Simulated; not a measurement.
# Zn6F4CdV3, r2SCAN: a self-consistent calculation at fixed positions

Program: an electronic-structure code (development build), plane waves with its own PAW datasets. The cell is a stack of two films. It was generated, and needn't be a real material.

## Input

Lengths are in Å, energies in eV and positions fractional. Keys for the starting density, mixing and convergence are left out.

```yaml
crystal:
  lattice:
    - [5.232621, -0.143512, -0.261767]
    - [-0.143512, 4.789774, 0.122572]
    - [-0.566878, 0.26544, 10.756714]
  atoms:
    - { symbol: Zn, position: [0.479641, 0.390045, 0.451104] }
    - { symbol: Zn, position: [0.945437, 0.407556, 0.446511] }
    - { symbol: Zn, position: [0.444447, 0.95979, 0.224657] }
    - { symbol: Zn, position: [0.501288, 0.457866, 0.194188] }
    - { symbol: Zn, position: [0.007362, 0.988504, 0.186869] }
    - { symbol: Zn, position: [0.995503, 0.981099, 0.462501] }
    - { symbol: F, position: [0.200764, 0.681182, 0.2979] }
    - { symbol: F, position: [0.699306, 0.709559, 0.056176] }
    - { symbol: F, position: [0.208138, 0.182178, 0.086469] }
    - { symbol: F, position: [0.705334, 0.204127, 0.319334] }
    - { symbol: Cd, position: [0.099343, 0.763513, 0.843232] }
    - { symbol: V, position: [0.593733, 0.748037, 0.632227] }
    - { symbol: V, position: [0.107334, 0.167855, 0.661272] }
    - { symbol: V, position: [0.600846, 0.220658, 0.865673] }
kpoints:
  mp_grid: { grid: [4, 4, 2], shift: [0.0, 0.0, 0.0] }
magnetization:
  spin_polarized: false
scf:
  occupations: { method: fermi_dirac, width: 0.0435 }
  lower_state_search: "off"
hamiltonian:
  pseudopotentials: { kind: paw }
  xc: r2scan
basis:
  ecutwfc: 500
```

## Result

- Free energy: -40197.3456 eV per cell, -2871.2390 eV per atom (its zero depends on the PAW datasets)
- Energy extrapolated to zero smearing: -40197.3125 eV per cell
- Valence electrons: 159
- k-points at the start of the run: 20
- Spin: not polarised

Electrons near each atom are the smooth valence density's integral over a sphere (radii in Å: Zn 1.40, F 0.96, Cd 1.40, V 1.40). The spheres may overlap, only waves up to 11 Å⁻¹ are summed, and the values aren't ionic charges.

| Atom | Electrons |
|---|---|
| Zn 1 | 11.14 |
| Zn 2 | 11.61 |
| Zn 3 | 11.63 |
| Zn 4 | 11.28 |
| Zn 5 | 11.62 |
| Zn 6 | 11.51 |
| F 7 | 6.73 |
| F 8 | 6.64 |
| F 9 | 6.77 |
| F 10 | 6.81 |
| Cd 11 | 18.60 |
| V 12 | 11.48 |
| V 13 | 11.72 |
| V 14 | 11.39 |

Long-wave Fourier components of the smooth valence density, as its integral over the cell times exp(-iG·r), in electrons:

| h k l | d, Å | Re | Im |
|---|---|---|---|
| 0 0 1 | 10.706 | -11.7 | -16.4 |
| 0 0 2 | 5.353 | -14.6 | 4.43 |
| 1 0 0 | 5.206 | 4.68 | -5.95 |
| 1 0 -1 | 4.878 | -7.80 | -17.4 |
| 0 1 0 | 4.780 | 12.5 | -2.37 |
| 1 0 1 | 4.507 | -6.72 | 7.02 |
| 0 1 1 | 4.442 | -1.78 | 11.9 |
| 0 1 -1 | 4.292 | 17.1 | 11.6 |
| 1 0 -2 | 3.935 | 11.9 | 1.43 |
| 0 1 2 | 3.650 | -10.5 | -20.4 |
| 1 -1 0 | 3.619 | 16.7 | -15.9 |
| 0 0 3 | 3.569 | -31.4 | 3.66 |
| 1 0 2 | 3.558 | 6.61 | 23.3 |
| 1 -1 -1 | 3.542 | -7.09 | -12.9 |

This state isn't known to be the ground state.
